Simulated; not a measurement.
# Ga4F12V, PBE: a self-consistent calculation at fixed positions

Program: an electronic-structure code (development build), plane waves with its own PAW datasets. The cell is a crystal's, with a point defect. It was generated, and needn't be a real material.

## Input

Lengths are in Å, energies in eV and positions fractional. Keys for the starting density, mixing and convergence are left out.

```yaml
crystal:
  lattice:
    - [7.500058, 4.104331, 0.09455]
    - [-2.623944, 4.318976, 0.151249]
    - [-2.586474, 1.612175, 4.530191]
  atoms:
    - { symbol: Ga, position: [0.000501, 0.006602, 0.004184] }
    - { symbol: Ga, position: [0.501252, 0.497424, 0.006855] }
    - { symbol: Ga, position: [0.254699, 0.249835, 0.505407] }
    - { symbol: Ga, position: [0.748608, 0.751625, 0.492308] }
    - { symbol: F, position: [0.078364, 0.572908, 0.247841] }
    - { symbol: F, position: [0.575112, 0.062071, 0.261899] }
    - { symbol: F, position: [0.186303, 0.075769, 0.25924] }
    - { symbol: F, position: [0.676626, 0.567802, 0.258694] }
    - { symbol: F, position: [0.372555, 0.487661, 0.242696] }
    - { symbol: F, position: [0.877511, 0.986548, 0.252419] }
    - { symbol: F, position: [0.428126, 0.91221, 0.748676] }
    - { symbol: F, position: [0.927621, 0.431419, 0.754909] }
    - { symbol: F, position: [0.319401, 0.430877, 0.754467] }
    - { symbol: F, position: [0.821602, 0.927257, 0.740137] }
    - { symbol: F, position: [0.132468, 0.024767, 0.732133] }
    - { symbol: F, position: [0.620432, 0.511671, 0.744346] }
    - { symbol: V, position: [0.661783, 0.060964, 0.916381] }
kpoints:
  mp_grid: { grid: [3, 4, 4], shift: [0.0, 0.5, 0.5] }
magnetization:
  spin_polarized: false
scf:
  occupations: { method: fermi_dirac }
  lower_state_search: "off"
hamiltonian:
  pseudopotentials: { kind: paw }
  xc: pbe
basis:
  ecutwfc: 420
```

## Result

- Free energy: -27744.6143 eV per cell, -1632.0361 eV per atom (its zero depends on the PAW datasets)
- Energy extrapolated to zero smearing: -27744.4264 eV per cell
- Valence electrons: 149
- k-points at the start of the run: 24
- Spin: not polarised

Electrons near each atom are the smooth valence density's integral over a sphere (radii in Å: Ga 1.40, F 0.96, V 1.40). The spheres may overlap, only waves up to 11 Å⁻¹ are summed, and the values aren't ionic charges.

| Atom | Electrons |
|---|---|
| Ga 1 | 12.95 |
| Ga 2 | 13.37 |
| Ga 3 | 13.59 |
| Ga 4 | 13.59 |
| F 5 | 6.76 |
| F 6 | 6.80 |
| F 7 | 6.75 |
| F 8 | 6.78 |
| F 9 | 6.79 |
| F 10 | 6.82 |
| F 11 | 6.81 |
| F 12 | 6.77 |
| F 13 | 6.74 |
| F 14 | 6.76 |
| F 15 | 6.80 |
| F 16 | 6.83 |
| V 17 | 12.43 |

Long-wave Fourier components of the smooth valence density, as its integral over the cell times exp(-iG·r), in electrons:

| h k l | d, Å | Re | Im |
|---|---|---|---|
| 1 0 0 | 8.192 | -7.26 | 9.32 |
| 0 1 1 | 4.507 | 8.80 | 0.41 |
| 1 0 -1 | 4.490 | -0.78 | 9.68 |
| 0 0 1 | 4.463 | 7.06 | 4.25 |
| 0 1 0 | 4.282 | 9.07 | -3.96 |
| 1 -1 -1 | 4.259 | -5.44 | 11.2 |
| 2 0 0 | 4.096 | -5.92 | -8.94 |
| 1 1 0 | 3.985 | -1.26 | 9.14 |
| 1 1 1 | 3.698 | 46.3 | 7.30 |
| 1 -1 0 | 3.629 | 44.2 | 6.98 |
| 2 0 -1 | 3.562 | 44.8 | -3.98 |
| 1 0 1 | 3.523 | -7.21 | 4.08 |
| 2 -1 -1 | 3.318 | -6.27 | -7.48 |
| 2 1 0 | 3.144 | -7.40 | -5.02 |

This state isn't known to be the ground state.
